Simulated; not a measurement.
# Ni8Li4Sn4, PBE: a self-consistent calculation at fixed positions

Program: an electronic-structure code (development build), plane waves with its own PAW datasets. The cell is strained, with displaced atoms. It was generated, and needn't be a real material.

## Input

Lengths are in Å, energies in eV and positions fractional. Keys for the starting density, mixing and convergence are left out.

```yaml
crystal:
  lattice:
    - [-2.967828, -0.018046, 3.013465]
    - [2.924142, -5.978967, 3.005871]
    - [3.034505, 6.053238, 3.044052]
  atoms:
    - { symbol: Ni, position: [0.993736, 0.106142, 0.371055] }
    - { symbol: Ni, position: [0.936663, 0.614012, 0.878139] }
    - { symbol: Ni, position: [0.499235, 0.08629, 0.888409] }
    - { symbol: Ni, position: [0.4823, 0.628858, 0.382062] }
    - { symbol: Ni, position: [0.998113, 0.401128, 0.138088] }
    - { symbol: Ni, position: [0.000318, 0.877121, 0.618611] }
    - { symbol: Ni, position: [0.496621, 0.38465, 0.633079] }
    - { symbol: Ni, position: [0.483995, 0.890646, 0.121293] }
    - { symbol: Li, position: [0.955383, 0.234597, 0.768431] }
    - { symbol: Li, position: [0.987077, 0.750095, 0.249043] }
    - { symbol: Li, position: [0.544062, 0.260858, 0.259349] }
    - { symbol: Li, position: [0.485516, 0.768335, 0.733141] }
    - { symbol: Sn, position: [0.005722, 0.993781, 0.987456] }
    - { symbol: Sn, position: [0.953902, 0.505204, 0.497743] }
    - { symbol: Sn, position: [0.513615, 6.7e-05, 0.49538] }
    - { symbol: Sn, position: [0.489544, 0.515453, 0.005215] }
kpoints:
  mp_grid: { grid: [4, 3, 3], shift: [0.5, 0.0, 0.0] }
magnetization:
  spin_polarized: false
scf:
  occupations: { method: fermi_dirac }
  lower_state_search: "off"
hamiltonian:
  pseudopotentials: { kind: paw }
  xc: pbe
basis:
  ecutwfc: 420
```

## Result

- Free energy: -71636.5087 eV per cell, -4477.2818 eV per atom (its zero depends on the PAW datasets)
- Energy extrapolated to zero smearing: -71636.3736 eV per cell
- Valence electrons: 212
- k-points at the start of the run: 18
- Spin: not polarised

Electrons near each atom are the smooth valence density's integral over a sphere (radii in Å: Ni 1.38, Li 1.40, Sn 1.40). The spheres may overlap, only waves up to 11 Å⁻¹ are summed, and the values aren't ionic charges.

| Atom | Electrons |
|---|---|
| Ni 1 | 17.63 |
| Ni 2 | 17.71 |
| Ni 3 | 17.78 |
| Ni 4 | 17.72 |
| Ni 5 | 17.65 |
| Ni 6 | 17.73 |
| Ni 7 | 17.63 |
| Ni 8 | 17.76 |
| Li 9 | 3.10 |
| Li 10 | 3.28 |
| Li 11 | 3.16 |
| Li 12 | 3.35 |
| Sn 13 | 12.66 |
| Sn 14 | 12.59 |
| Sn 15 | 12.60 |
| Sn 16 | 12.60 |

Long-wave Fourier components of the smooth valence density, as its integral over the cell times exp(-iG·r), in electrons:

| h k l | d, Å | Re | Im |
|---|---|---|---|
| 0 0 1 | 6.995 | 0.23 | -1.60 |
| 0 1 0 | 6.880 | 2.59 | 7.75 |
| 0 1 -1 | 6.015 | 2.61 | -0.34 |
| 0 1 1 | 4.245 | 0.32 | 1.26 |
| 1 0 0 | 4.229 | -1.44 | 7.16 |
| 0 1 -2 | 3.651 | 5.45 | -0.33 |
| 1 0 1 | 3.631 | -6.77 | -2.19 |
| 1 1 0 | 3.631 | -2.72 | -6.76 |
| 1 0 -1 | 3.607 | 2.91 | 1.67 |
| 0 2 -1 | 3.602 | 10.4 | -1.41 |
| 1 -1 0 | 3.575 | -2.27 | -4.24 |
| 0 0 2 | 3.497 | 30.0 | 1.94 |
| 1 1 -1 | 3.474 | 10.9 | -2.50 |
| 1 -1 1 | 3.445 | 22.3 | 4.37 |

This state isn't known to be the ground state.
